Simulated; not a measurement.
# Ru2Ge2Nd, a composed functional: a self-consistent calculation at fixed positions

Program: an electronic-structure code (development build), plane waves with its own PAW datasets. The cell is strained, with displaced atoms. It was generated, and needn't be a real material.

## Input

Lengths are in Å, energies in eV and positions fractional. Keys for the starting density, mixing and convergence are left out.

```yaml
crystal:
  lattice:
    - [0.019796, 4.23077, 0.000404]
    - [4.347074, 0.019796, -0.067461]
    - [2.261876, 2.124814, -4.988004]
  atoms:
    - { symbol: Ru, position: [0.755309, 0.253531, 0.503054] }
    - { symbol: Ru, position: [0.250997, 0.75333, 0.488867] }
    - { symbol: Ge, position: [0.382112, 0.391584, 0.233621] }
    - { symbol: Ge, position: [0.603627, 0.617516, 0.762136] }
    - { symbol: Nd, position: [0.990187, 0.997968, 0.001689] }
kpoints:
  mp_grid: { grid: [5, 5, 4], shift: [0.0, 0.0, 0.0] }
magnetization:
  spin_polarized: false
scf:
  occupations: { method: fermi_dirac }
  lower_state_search: standard
hamiltonian:
  pseudopotentials: { kind: paw }
  xc: { exchange: r2scan, correlation: pbesol }
basis:
  ecutwfc: 500
```

## Result

- Free energy: -27769.2203 eV per cell, -5553.8441 eV per atom (its zero depends on the PAW datasets)
- Energy extrapolated to zero smearing: -27769.0309 eV per cell
- Valence electrons: 74
- k-points at the start of the run: 51
- Spin: not polarised

Electrons near each atom are the smooth valence density's integral over a sphere (radii in Å: Ru 1.40, Ge 1.40, Nd 1.40). The spheres may overlap, only waves up to 11 Å⁻¹ are summed, and the values aren't ionic charges.

| Atom | Electrons |
|---|---|
| Ru 1 | 15.27 |
| Ru 2 | 15.27 |
| Ge 3 | 13.47 |
| Ge 4 | 13.44 |
| Nd 5 | 11.49 |

Long-wave Fourier components of the smooth valence density, as the integral over the cell of the density times exp(-iG·r), in electrons:

| h k l | d, Å | Re | Im |
|---|---|---|---|
| 0 0 1 | 4.953 | -14.1 | -0.76 |
| 0 1 1 | 4.026 | -6.10 | 0.27 |
| 0 1 0 | 3.934 | -8.15 | 0.59 |
| 1 0 0 | 3.891 | -8.03 | -0.23 |
| 1 0 1 | 3.890 | -8.38 | -0.47 |
| 1 1 1 | 3.045 | 6.50 | 1.33 |
| 1 -1 0 | 3.017 | 6.46 | 1.73 |
| 0 1 2 | 2.670 | 15.4 | -0.11 |
| 1 1 2 | 2.620 | 22.4 | 0.45 |
| 1 0 -1 | 2.603 | 15.9 | 0.68 |
| 1 -1 -1 | 2.602 | 23.9 | 0.02 |
| 1 0 2 | 2.602 | 18.4 | 1.08 |
| 0 1 -1 | 2.590 | 14.8 | -0.27 |
| 1 1 0 | 2.569 | 24.6 | -0.25 |

This state isn't known to be the ground state. Spin polarisation was switched off, and a magnetic state may lie much lower.
